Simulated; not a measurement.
# N8Si6, PBE: a self-consistent calculation at fixed positions

Program: an electronic-structure code (development build), plane waves with its own PAW datasets. The cell is disordered. It was generated, and needn't be a real material.

## Input

Lengths are in Å, energies in eV and positions fractional. Keys for the starting density, mixing and convergence are left out.

```yaml
crystal:
  lattice:
    - [6.412126, -0.106784, -0.038881]
    - [0.051682, 4.705937, -0.62426]
    - [0.202077, -1.29086, 5.09987]
  atoms:
    - { symbol: "N", position: [0.256703, 0.488575, 0.32179] }
    - { symbol: "N", position: [0.669094, 0.000407, 0.405164] }
    - { symbol: "N", position: [0.452112, 0.863382, 0.138609] }
    - { symbol: "N", position: [0.188456, 0.076754, 0.259396] }
    - { symbol: "N", position: [0.609597, 0.911351, 0.833331] }
    - { symbol: "N", position: [0.428425, 0.264981, 0.000584] }
    - { symbol: "N", position: [0.768245, 0.549661, 0.565621] }
    - { symbol: "N", position: [0.546057, 0.599004, 0.354379] }
    - { symbol: Si, position: [0.035017, 0.327341, 0.669713] }
    - { symbol: Si, position: [0.921542, 0.074062, 0.999154] }
    - { symbol: Si, position: [0.972206, 0.751505, 0.332372] }
    - { symbol: Si, position: [0.718314, 0.512146, 0.968434] }
    - { symbol: Si, position: [0.324715, 0.96006, 0.593093] }
    - { symbol: Si, position: [0.402647, 0.507735, 0.707435] }
kpoints:
  mp_grid: { grid: [3, 4, 4], shift: [0.5, 0.5, 0.5] }
magnetization:
  spin_polarized: false
scf:
  occupations: { method: fermi_dirac }
  lower_state_search: "off"
hamiltonian:
  pseudopotentials: { kind: paw }
  xc: pbe
basis:
  ecutwfc: 420
```

## Result

- Free energy: -6858.8801 eV per cell, -489.9200 eV per atom (its zero depends on the PAW datasets)
- Energy extrapolated to zero smearing: -6858.7766 eV per cell
- Valence electrons: 64
- k-points at the start of the run: 24
- Spin: not polarised

Electrons near each atom are the smooth valence density's integral over a sphere (radii in Å: N 1.02, Si 1.40). The spheres may overlap, only waves up to 11 Å⁻¹ are summed, and the values aren't ionic charges.

| Atom | Electrons |
|---|---|
| N 1 | 4.59 |
| N 2 | 4.44 |
| N 3 | 4.49 |
| N 4 | 4.62 |
| N 5 | 4.57 |
| N 6 | 4.54 |
| N 7 | 4.59 |
| N 8 | 4.61 |
| Si 9 | 3.45 |
| Si 10 | 3.15 |
| Si 11 | 3.38 |
| Si 12 | 3.58 |
| Si 13 | 3.59 |
| Si 14 | 3.57 |

Long-wave Fourier components of the smooth valence density, as its integral over the cell times exp(-iG·r), in electrons:

| h k l | d, Å | Re | Im |
|---|---|---|---|
| 1 0 0 | 6.409 | -12.3 | 0.44 |
| 0 0 1 | 4.888 | -3.21 | -7.45 |
| 0 1 0 | 4.410 | 0.91 | 2.56 |
| 0 1 -1 | 4.119 | 3.27 | -2.30 |
| 1 0 1 | 3.958 | -10.0 | -0.92 |
| 1 0 -1 | 3.818 | 3.25 | -3.46 |
| 1 1 0 | 3.649 | -6.52 | -4.29 |
| 1 -1 0 | 3.617 | 4.63 | 3.86 |
| 1 -1 1 | 3.502 | 0.43 | -4.29 |
| 1 1 -1 | 3.430 | -0.45 | 4.20 |
| 2 0 0 | 3.204 | -1.31 | -2.36 |
| 0 1 1 | 2.799 | 5.71 | -4.01 |
| 2 0 1 | 2.727 | 5.61 | 5.28 |
| 2 0 -1 | 2.635 | 8.34 | 3.19 |

This state isn't known to be the ground state.
